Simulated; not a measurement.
# Br6HfTe4, PBE: a self-consistent calculation at fixed positions

Program: an electronic-structure code (development build), plane waves with its own PAW datasets. The cell is a known structure type with other elements put in, then strained and with its atoms displaced. It was generated, and needn't be a real material.

## Input

Lengths are in Å, energies in eV and positions fractional. Keys for the starting density, mixing and convergence are left out.

```yaml
crystal:
  lattice:
    - [6.948829, 0.074509, 0.136309]
    - [0.717217, 7.074132, -0.021792]
    - [2.164935, 2.073333, 7.635738]
  atoms:
    - { symbol: Br, position: [0.120053, 0.638734, 0.090814] }
    - { symbol: Br, position: [0.893393, 0.332975, 0.869684] }
    - { symbol: Hf, position: [0.000894, 0.001498, 0.000556] }
    - { symbol: Br, position: [0.20487, 0.005353, 0.678896] }
    - { symbol: Br, position: [0.787465, 0.978662, 0.297373] }
    - { symbol: Br, position: [0.25387, 0.142566, 0.116724] }
    - { symbol: Br, position: [0.753756, 0.905851, 0.924425] }
    - { symbol: Te, position: [0.48809, 0.385942, 0.308236] }
    - { symbol: Te, position: [0.503491, 0.580324, 0.701785] }
    - { symbol: Te, position: [0.266887, 0.658304, 0.462787] }
    - { symbol: Te, position: [0.731762, 0.318428, 0.541447] }
kpoints:
  mp_grid: { grid: [3, 3, 3], shift: [0.5, 0.5, 0.5] }
magnetization:
  spin_polarized: false
scf:
  occupations: { method: cold, width: 0.0228 }
  lower_state_search: "off"
hamiltonian:
  pseudopotentials: { kind: paw }
  xc: pbe
basis:
  ecutwfc: 420
```

## Result

- Free energy: -60346.0875 eV per cell, -5486.0080 eV per atom (its zero depends on the PAW datasets)
- Energy extrapolated to zero smearing: -60346.0875 eV per cell
- Valence electrons: 132
- k-points at the start of the run: 14
- Spin: not polarised

Electrons near each atom are the smooth valence density's integral over a sphere (radii in Å: Br 1.40, Hf 1.40, Te 1.40). The spheres may overlap, only waves up to 11 Å⁻¹ are summed, and the values aren't ionic charges.

| Atom | Electrons |
|---|---|
| Br 1 | 6.10 |
| Br 2 | 6.19 |
| Hf 3 | 24.40 |
| Br 4 | 6.13 |
| Br 5 | 6.19 |
| Br 6 | 6.11 |
| Br 7 | 6.39 |
| Te 8 | 13.95 |
| Te 9 | 13.96 |
| Te 10 | 13.94 |
| Te 11 | 13.97 |

Long-wave Fourier components of the smooth valence density, as its integral over the cell times exp(-iG·r), in electrons:

| h k l | d, Å | Re | Im |
|---|---|---|---|
| 0 0 1 | 7.602 | 1.57 | 0.08 |
| 0 1 0 | 6.831 | 0.86 | -5.00 |
| 1 0 0 | 6.658 | 4.35 | -1.26 |
| 0 1 1 | 5.884 | 34.1 | -0.61 |
| 1 0 1 | 5.837 | 31.4 | 1.75 |
| 1 1 1 | 5.041 | 15.8 | 4.76 |
| 1 1 0 | 4.856 | 60.4 | 5.45 |
| 1 -1 0 | 4.685 | 22.6 | 1.77 |
| 0 1 -1 | 4.537 | 42.9 | 3.33 |
| 1 0 -1 | 4.456 | 43.8 | 0.10 |
| 1 -1 1 | 4.010 | 23.5 | 0.62 |
| 1 -1 -1 | 3.967 | 34.6 | 3.33 |
| 0 0 2 | 3.801 | 20.2 | -0.91 |
| 1 0 2 | 3.760 | 27.8 | -0.92 |

This state isn't known to be the ground state.
